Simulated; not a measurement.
# Ga5Ni, r2SCAN: a self-consistent calculation at fixed positions

Program: an electronic-structure code (development build), plane waves with its own PAW datasets. The cell is a crystal's, with a point defect. It was generated, and needn't be a real material.

## Input

Lengths are in Å, energies in eV and positions fractional. Keys for the starting density, mixing and convergence are left out.

```yaml
crystal:
  lattice:
    - [4.357381, 0.086604, 0.037752]
    - [0.086604, 4.302905, 0.162481]
    - [0.060442, 0.260138, 6.874376]
  atoms:
    - { symbol: Ga, position: [0.978459, 0.458864, 0.353334] }
    - { symbol: Ga, position: [0.564637, 0.013006, 0.301419] }
    - { symbol: Ga, position: [0.949846, 0.436171, 0.679394] }
    - { symbol: Ga, position: [0.599593, 0.047587, 0.680197] }
    - { symbol: Ga, position: [0.512525, 0.523329, 0.971362] }
    - { symbol: Ni, position: [0.979764, 0.971253, 0.508266] }
kpoints:
  mp_grid: { grid: [4, 4, 3], shift: [0.5, 0.0, 0.5] }
magnetization:
  spin_polarized: false
scf:
  occupations: { method: methfessel_paxton, width: 0.0943 }
  lower_state_search: "off"
hamiltonian:
  pseudopotentials: { kind: paw }
  xc: r2scan
basis:
  ecutwfc: 500
```

## Result

- Free energy: -24794.2735 eV per cell, -4132.3789 eV per atom (its zero depends on the PAW datasets)
- Energy extrapolated to zero smearing: -24794.2731 eV per cell
- Valence electrons: 83
- k-points at the start of the run: 24
- Spin: not polarised

Electrons near each atom are the smooth valence density's integral over a sphere (radii in Å: Ga 1.40, Ni 1.38). The spheres may overlap, only waves up to 11 Å⁻¹ are summed, and the values aren't ionic charges.

| Atom | Electrons |
|---|---|
| Ga 1 | 12.17 |
| Ga 2 | 11.93 |
| Ga 3 | 12.32 |
| Ga 4 | 12.37 |
| Ga 5 | 11.65 |
| Ni 6 | 18.20 |

Long-wave Fourier components of the smooth valence density, as its integral over the cell times exp(-iG·r), in electrons:

| h k l | d, Å | Re | Im |
|---|---|---|---|
| 0 0 1 | 6.859 | -26.4 | 3.78 |
| 1 0 0 | 4.354 | 7.26 | 18.0 |
| 0 1 0 | 4.291 | 5.60 | -6.51 |
| 0 1 1 | 3.767 | -18.9 | 1.09 |
| 1 0 1 | 3.702 | -31.9 | -6.02 |
| 1 0 -1 | 3.651 | -24.6 | -8.11 |
| 0 1 -1 | 3.521 | -24.3 | 5.81 |
| 0 0 2 | 3.429 | 0.81 | 2.06 |
| 1 1 0 | 3.118 | -6.97 | 4.24 |
| 1 -1 0 | 2.998 | -12.5 | 7.61 |
| 1 1 1 | 2.911 | 8.64 | -0.55 |
| 1 -1 -1 | 2.791 | 10.3 | -3.51 |
| 0 1 2 | 2.783 | -2.31 | 1.07 |
| 1 1 -1 | 2.771 | 7.94 | -10.9 |

This state isn't known to be the ground state.
